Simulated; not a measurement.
# Ru2Al2NbTe2, PBE: a self-consistent calculation at fixed positions

Program: an electronic-structure code (development build), plane waves with its own PAW datasets. The cell is a stack of two films. It was generated, and needn't be a real material.

## Input

Lengths are in Å, energies in eV and positions fractional. Keys for the starting density, mixing and convergence are left out.

```yaml
crystal:
  lattice:
    - [4.133534, -0.020578, -0.01295]
    - [-0.023258, 4.708619, -0.023606]
    - [-0.02216, -0.035741, 7.083099]
  atoms:
    - { symbol: Ru, position: [0.956507, 0.3669, 0.304936] }
    - { symbol: Ru, position: [0.438472, 0.877079, 0.303747] }
    - { symbol: Al, position: [0.444248, 0.353628, 0.101743] }
    - { symbol: Nb, position: [0.938548, 0.879652, 0.096064] }
    - { symbol: Al, position: [0.372103, 0.43307, 0.491294] }
    - { symbol: Te, position: [0.88576, 0.680322, 0.683382] }
    - { symbol: Te, position: [0.378238, 0.168699, 0.845278] }
kpoints:
  mp_grid: { grid: [4, 4, 3], shift: [0.5, 0.5, 0.0] }
magnetization:
  spin_polarized: false
scf:
  occupations: { method: fermi_dirac }
hamiltonian:
  pseudopotentials: { kind: paw }
  xc: pbe
basis:
  ecutwfc: 420
```

## Result

- Free energy: -31341.4607 eV per cell, -4477.3515 eV per atom (its zero depends on the PAW datasets)
- Energy extrapolated to zero smearing: -31341.4088 eV per cell
- Valence electrons: 83
- k-points at the start of the run: 24
- Spin: not polarised

Electrons near each atom are the smooth valence density's integral over a sphere (radii in Å: Ru 1.40, Al 1.40, Nb 1.40, Te 1.40). The spheres may overlap, only waves up to 11 Å⁻¹ are summed, and the values aren't ionic charges.

| Atom | Electrons |
|---|---|
| Ru 1 | 15.36 |
| Ru 2 | 15.20 |
| Al 3 | 3.07 |
| Nb 4 | 11.36 |
| Al 5 | 2.65 |
| Te 6 | 14.13 |
| Te 7 | 14.52 |

Long-wave Fourier components of the smooth valence density, as its integral over the cell times exp(-iG·r), in electrons:

| h k l | d, Å | Re | Im |
|---|---|---|---|
| 0 0 1 | 7.083 | 1.43 | -10.5 |
| 0 1 0 | 4.708 | 6.13 | 4.52 |
| 1 0 0 | 4.133 | 7.10 | 0.24 |
| 0 1 -1 | 3.939 | 9.53 | -1.67 |
| 0 1 1 | 3.903 | 11.7 | -8.46 |
| 1 0 -1 | 3.580 | -1.97 | -0.76 |
| 1 0 1 | 3.560 | -1.97 | -6.95 |
| 0 0 2 | 3.541 | -24.4 | 7.66 |
| 1 -1 0 | 3.122 | -5.01 | -12.2 |
| 1 1 0 | 3.091 | -23.2 | -3.91 |
| 1 -1 1 | 2.858 | 32.1 | 9.39 |
| 1 -1 -1 | 2.854 | -11.2 | -22.4 |
| 1 1 -1 | 2.845 | 20.7 | 18.9 |
| 0 1 -2 | 2.844 | -15.7 | -3.96 |

This state isn't known to be the ground state.
